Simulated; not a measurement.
# O8V2Yb2, PBE: a self-consistent calculation at fixed positions

Program: an electronic-structure code (development build), plane waves with its own PAW datasets. The cell is strained, with displaced atoms. It was generated, and needn't be a real material.

## Input

Lengths are in Å, energies in eV and positions fractional. Keys for the starting density, mixing and convergence are left out.

```yaml
crystal:
  lattice:
    - [-3.55251691, 3.57635496, 3.12575693]
    - [3.53657413, -3.6784354, 3.22309387]
    - [3.53861992, 3.66453841, -3.24110947]
  atoms:
    - { symbol: O, position: [0.53985968, 0.36642548, 0.20584696] }
    - { symbol: O, position: [0.11273067, 0.41269132, 0.32112425] }
    - { symbol: O, position: [0.16077789, 0.36592469, 0.81348708] }
    - { symbol: O, position: [0.11502582, 0.78758112, 0.68927822] }
    - { symbol: O, position: [0.23303069, 0.90974933, 0.32869604] }
    - { symbol: O, position: [0.64741039, 0.45133979, 0.79649823] }
    - { symbol: O, position: [0.58611113, 0.87792022, 0.67388856] }
    - { symbol: O, position: [0.66557868, 0.84684635, 0.20720819] }
    - { symbol: V, position: [0.51820547, 0.5187832, 0.01341127] }
    - { symbol: V, position: [0.24477915, 0.77621769, 0.50099912] }
    - { symbol: Yb, position: [0.00550232, 0.01989722, 0.01717674] }
    - { symbol: Yb, position: [0.75919313, 0.24327346, 0.48564818] }
kpoints:
  mp_grid: { grid: [4, 4, 4], shift: [0.0, 0.5, 0.5] }
magnetization:
  spin_polarized: false
scf:
  occupations: { method: fermi_dirac }
  lower_state_search: "off"
hamiltonian:
  pseudopotentials: { kind: paw }
  xc: pbe
basis:
  ecutwfc: 420
```

## Result

- Free energy: -37964.2854 eV per cell, -3163.6904 eV per atom (its zero depends on the PAW datasets)
- Energy extrapolated to zero smearing: -37963.9856 eV per cell
- Valence electrons: 122
- k-points at the start of the run: 32
- Spin: not polarised

Electrons near each atom are the smooth valence density's integral over a sphere (radii in Å: O 0.95, V 1.40, Yb 1.40). The spheres may overlap, only waves up to 11 Å⁻¹ are summed, and the values aren't ionic charges.

| Atom | Electrons |
|---|---|
| O 1 | 5.72 |
| O 2 | 5.70 |
| O 3 | 5.68 |
| O 4 | 5.92 |
| O 5 | 5.98 |
| O 6 | 5.69 |
| O 7 | 5.68 |
| O 8 | 5.88 |
| V 9 | 15.26 |
| V 10 | 16.36 |
| Yb 11 | 21.89 |
| Yb 12 | 21.96 |

Long-wave Fourier components of the smooth valence density, as its integral over the cell times exp(-iG·r), in electrons:

| h k l | d, Å | Re | Im |
|---|---|---|---|
| 1 -1 0 | 5.070 | 0.29 | 2.88 |
| 0 0 1 | 5.049 | -2.99 | -4.84 |
| 0 1 -1 | 4.849 | 5.91 | 6.78 |
| 1 0 -1 | 4.736 | 3.94 | -4.95 |
| 0 1 0 | 4.712 | 7.67 | -7.06 |
| 1 0 0 | 4.698 | 6.75 | 5.99 |
| 1 -1 1 | 3.619 | 59.7 | -0.85 |
| 1 -1 -1 | 3.538 | 57.6 | 4.06 |
| 1 1 -1 | 3.173 | -0.18 | 0.70 |
| 1 -2 1 | 2.908 | 6.38 | 5.22 |
| 0 1 -2 | 2.905 | 2.12 | -1.27 |
| 1 0 -2 | 2.860 | 6.48 | 3.14 |
| 1 -2 0 | 2.856 | -2.51 | -0.13 |
| 2 -1 0 | 2.847 | -2.72 | 2.28 |

This state isn't known to be the ground state.
